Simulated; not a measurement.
# MnAu2, PBE: a self-consistent calculation at fixed positions

Program: an electronic-structure code (development build), plane waves with its own PAW datasets. The cell is a known structure type with other elements put in, at an estimated volume. It was generated, and needn't be a real material.

## Input

Lengths are in Å, energies in eV and positions fractional. Keys for the starting density, mixing and convergence are left out.

```yaml
crystal:
  lattice:
    - [3.335728, 0.0, 0.0]
    - [-1.667864, 2.888829, 0.0]
    - [0.0, 0.0, 5.46867]
  atoms:
    - { symbol: Mn, position: [0.0, 0.0, 0.0] }
    - { symbol: Au, position: [0.33333, 0.66667, 0.25] }
    - { symbol: Au, position: [0.66667, 0.33333, 0.75] }
kpoints:
  mp_grid: { grid: [6, 6, 4], shift: [0.0, 0.0, 0.0] }
magnetization:
  spin_polarized: false
scf:
  occupations: { method: fermi_dirac }
  lower_state_search: "off"
hamiltonian:
  pseudopotentials: { kind: paw }
  xc: pbe
basis:
  ecutwfc: 420
```

## Result

- Free energy: -30194.2382 eV per cell, -10064.7461 eV per atom (its zero depends on the PAW datasets)
- Energy extrapolated to zero smearing: -30194.1347 eV per cell
- Valence electrons: 53
- k-points at the start of the run: 24
- Spin: not polarised

Electrons near each atom are the smooth valence density's integral over a sphere (radii in Å: Mn 1.40, Au 1.40). The spheres may overlap, only waves up to 11 Å⁻¹ are summed, and the values aren't ionic charges.

| Atom | Electrons |
|---|---|
| Mn 1 | 15.36 |
| Au 2 | 18.00 |
| Au 3 | 18.00 |

Long-wave Fourier components of the smooth valence density, as its integral over the cell times exp(-iG·r), in electrons:

| h k l | d, Å | Re | Im |
|---|---|---|---|
| 0 0 1 | 5.469 | 13.3 | 0.00 |
| 0 1 0 | 2.889 | -1.10 | 0.00 |
| 1 0 0 | 2.889 | -1.10 | 0.00 |
| 1 -1 0 | 2.889 | -1.10 | 0.00 |
| 0 0 2 | 2.734 | -11.6 | 0.00 |
| 0 1 1 | 2.554 | 26.4 | 0.00 |
| 0 1 -1 | 2.554 | -7.94 | 0.00 |
| 1 0 1 | 2.554 | -7.94 | 0.00 |
| 1 0 -1 | 2.554 | 26.4 | 0.00 |
| 1 -1 1 | 2.554 | 26.4 | 0.00 |
| 1 -1 -1 | 2.554 | -7.94 | 0.00 |
| 0 1 2 | 1.986 | 14.4 | 0.00 |
| 0 1 -2 | 1.986 | 14.3 | 0.00 |
| 1 0 2 | 1.986 | 14.3 | 0.00 |

This state isn't known to be the ground state.
